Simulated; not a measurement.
# La2Si4Al2, PBE: a self-consistent calculation at fixed positions

Program: an electronic-structure code (development build), plane waves with its own PAW datasets. The cell is strained, with displaced atoms. It was generated, and needn't be a real material.

## Input

Lengths are in Å, energies in eV and positions fractional. Keys for the starting density, mixing and convergence are left out.

```yaml
crystal:
  lattice:
    - [2.04985, 3.550889, 0.000148]
    - [-2.049954, 3.550949, 1.7e-05]
    - [0.000358, 0.000259, 11.177486]
  atoms:
    - { symbol: La, position: [0.014166, 0.989539, 0.180939] }
    - { symbol: La, position: [0.994116, 0.018489, 0.823574] }
    - { symbol: Si, position: [0.332379, 0.320559, 0.000111] }
    - { symbol: Si, position: [0.649264, 0.643944, 0.007604] }
    - { symbol: Si, position: [0.326853, 0.315566, 0.362333] }
    - { symbol: Si, position: [0.655332, 0.665386, 0.636512] }
    - { symbol: Al, position: [0.334703, 0.313432, 0.580814] }
    - { symbol: Al, position: [0.667223, 0.640707, 0.409515] }
kpoints:
  mp_grid: { grid: [5, 5, 2], shift: [0.0, 0.0, 0.0] }
magnetization:
  spin_polarized: false
scf:
  occupations: { method: fermi_dirac }
  lower_state_search: "off"
hamiltonian:
  pseudopotentials: { kind: paw }
  xc: pbe
basis:
  ecutwfc: 420
```

## Result

- Free energy: -16122.0840 eV per cell, -2015.2605 eV per atom (its zero depends on the PAW datasets)
- Energy extrapolated to zero smearing: -16122.0279 eV per cell
- Valence electrons: 44
- k-points at the start of the run: 26
- Spin: not polarised

Electrons near each atom are the smooth valence density's integral over a sphere (radii in Å: La 1.40, Si 1.40, Al 1.40). The spheres may overlap, only waves up to 11 Å⁻¹ are summed, and the values aren't ionic charges.

| Atom | Electrons |
|---|---|
| La 1 | 8.33 |
| La 2 | 8.30 |
| Si 3 | 3.67 |
| Si 4 | 3.67 |
| Si 5 | 3.64 |
| Si 6 | 3.57 |
| Al 7 | 2.31 |
| Al 8 | 2.31 |

Long-wave Fourier components of the smooth valence density, as the integral over the cell of the density times exp(-iG·r), in electrons:

| h k l | d, Å | Re | Im |
|---|---|---|---|
| 0 0 1 | 11.178 | 6.71 | -0.46 |
| 0 0 2 | 5.589 | -3.36 | 0.09 |
| 0 0 3 | 3.726 | -4.07 | 0.27 |
| 1 1 0 | 3.551 | 6.32 | -1.12 |
| 0 1 0 | 3.551 | 6.11 | -0.69 |
| 1 0 0 | 3.551 | 5.89 | -0.48 |
| 1 1 1 | 3.384 | 6.11 | -0.16 |
| 1 1 -1 | 3.384 | 3.25 | -0.35 |
| 0 1 -1 | 3.384 | 4.75 | -0.09 |
| 1 0 1 | 3.384 | 2.48 | -0.23 |
| 0 1 1 | 3.384 | 3.67 | -0.18 |
| 1 0 -1 | 3.384 | 6.08 | -0.02 |
| 1 1 2 | 2.997 | -6.94 | 0.15 |
| 1 1 -2 | 2.997 | -4.84 | 0.10 |

This state isn't known to be the ground state.
